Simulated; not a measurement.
# RbNbO3, HSE06: a self-consistent calculation at fixed positions

Program: an electronic-structure code (development build), plane waves with its own PAW datasets. The cell is strained, with displaced atoms. It was generated, and needn't be a real material.

## Input

Lengths are in Å, energies in eV and positions fractional. Keys for the starting density, mixing and convergence are left out.

```yaml
crystal:
  lattice:
    - [4.059905, -0.006628, -0.063498]
    - [-0.006628, 4.237418, -0.034238]
    - [-0.068353, -0.036855, 4.336427]
  atoms:
    - { symbol: Rb, position: [0.023676, 0.996415, 0.980472] }
    - { symbol: Nb, position: [0.492378, 0.494963, 0.523649], spin: 1.0 }
    - { symbol: O, position: [0.504051, 0.499516, 0.9517] }
    - { symbol: O, position: [0.508064, 0.005468, 0.456536] }
    - { symbol: O, position: [0.979377, 0.502569, 0.481262] }
kpoints:
  mp_grid: { grid: [3, 3, 3], shift: [0, 0, 0] }
magnetization:
  spin_polarized: true
scf:
  occupations: { method: gaussian, width: 0.0146 }
hamiltonian:
  pseudopotentials: { kind: paw }
  xc: hse06
basis:
  ecutwfc: 420
```

## Result

The hybrid ran on the mesh above. Its free energy and density were then corrected to a 5×4×4 mesh, by adding the change that a PBE run showed between the two meshes.

- Free energy: -9530.0813 eV per cell, -1906.0163 eV per atom (its zero depends on the PAW datasets)
- Valence electrons: 40
- k-points at the start of the run: 14
- Spin: collinear, with every site's spin moment under 0.01 μB

Electrons near each atom are the smooth valence density's integral over a sphere (radii in Å: Rb 1.40, Nb 1.40, O 0.95). The spheres may overlap, only waves up to 11 Å⁻¹ are summed, and the values aren't ionic charges.

| Atom | Electrons |
|---|---|
| Rb 1 | 7.53 |
| Nb 2 | 11.51 |
| O 3 | 5.72 |
| O 4 | 5.67 |
| O 5 | 5.74 |

Long-wave Fourier components of the smooth valence density, as the integral over the cell of the density times exp(-iG·r), in electrons:

| h k l | d, Å | Re | Im |
|---|---|---|---|
| 0 0 1 | 4.334 | -8.19 | 1.62 |
| 0 1 0 | 4.237 | -8.05 | -0.27 |
| 1 0 0 | 4.058 | -8.03 | -0.15 |
| 0 1 -1 | 3.055 | 6.58 | 2.99 |
| 1 0 -1 | 3.010 | 5.91 | 0.18 |
| 0 1 1 | 3.005 | 6.41 | -2.21 |
| 1 -1 0 | 2.936 | 5.90 | -1.32 |
| 1 1 0 | 2.926 | 5.88 | -0.23 |
| 1 0 1 | 2.917 | 6.09 | -2.15 |
| 1 1 -1 | 2.464 | 9.10 | -4.60 |
| 1 -1 -1 | 2.444 | 8.99 | -3.99 |
| 1 -1 1 | 2.418 | 8.93 | 3.59 |
| 1 1 1 | 2.387 | 8.84 | 2.99 |
| 0 0 2 | 2.167 | 15.2 | 3.82 |

This state isn't known to be the ground state.
